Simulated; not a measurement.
# ICu, HSE06: a self-consistent calculation at fixed positions

Program: an electronic-structure code (development build), plane waves with its own PAW datasets. The cell matches entry 7222857 of the Crystallography Open Database, at 1.046 times its volume per atom.

## Input

Lengths are in Å, energies in eV and positions fractional. Keys for the starting density, mixing and convergence are left out.

```yaml
crystal:
  lattice:
    - [0.0, 3.121538, 3.121538]
    - [3.121538, 0.0, 3.121538]
    - [3.121538, 3.121538, 0.0]
  atoms:
    - { symbol: I, position: [0.25, 0.25, 0.25] }
    - { symbol: Cu, position: [0.0, 0.0, 0.0], spin: 1.0 }
kpoints:
  mp_grid: { grid: [3, 3, 3], shift: [0, 0, 0] }
magnetization:
  spin_polarized: true
scf:
  occupations: { method: cold, width: 0.1198 }
hamiltonian:
  pseudopotentials: { kind: paw }
  xc: hse06
basis:
  ecutwfc: 420
```

## Result

The hybrid ran on the mesh above. Its free energy and density were then corrected to a 5×5×5 mesh, by adding the change that a PBE run showed between the two meshes.

- Free energy: -14142.4402 eV per cell, -7071.2201 eV per atom (its zero depends on the PAW datasets)
- Valence electrons: 36
- k-points at the start of the run: 4
- Spin: collinear, with every site's spin moment under 0.01 μB

Electrons near each atom are the smooth valence density's integral over a sphere (radii in Å: I 1.40, Cu 1.40). The spheres may overlap, only waves up to 11 Å⁻¹ are summed, and the values aren't ionic charges.

| Atom | Electrons |
|---|---|
| I 1 | 15.09 |
| Cu 2 | 18.32 |

Long-wave Fourier components of the smooth valence density, as its integral over the cell times exp(-iG·r), in electrons:

| h k l | d, Å | Re | Im |
|---|---|---|---|
| 0 0 1 | 3.604 | 15.7 | -11.6 |
| 0 1 0 | 3.604 | 15.7 | -11.6 |
| 1 0 0 | 3.604 | 15.7 | -11.6 |
| 1 1 1 | 3.604 | 15.7 | 11.6 |
| 0 1 1 | 3.122 | 4.44 | 0.00 |
| 1 0 1 | 3.122 | 4.44 | 0.00 |
| 1 1 0 | 3.122 | 4.44 | 0.00 |
| 0 1 -1 | 2.207 | 19.7 | 0.00 |
| 1 0 -1 | 2.207 | 19.7 | 0.00 |
| 1 1 2 | 2.207 | 19.7 | 0.00 |
| 1 -1 0 | 2.207 | 19.7 | 0.00 |
| 1 2 1 | 2.207 | 19.7 | 0.00 |
| 2 1 1 | 2.207 | 19.7 | 0.00 |
| 0 1 2 | 1.882 | 11.0 | 5.93 |

This state isn't known to be the ground state.
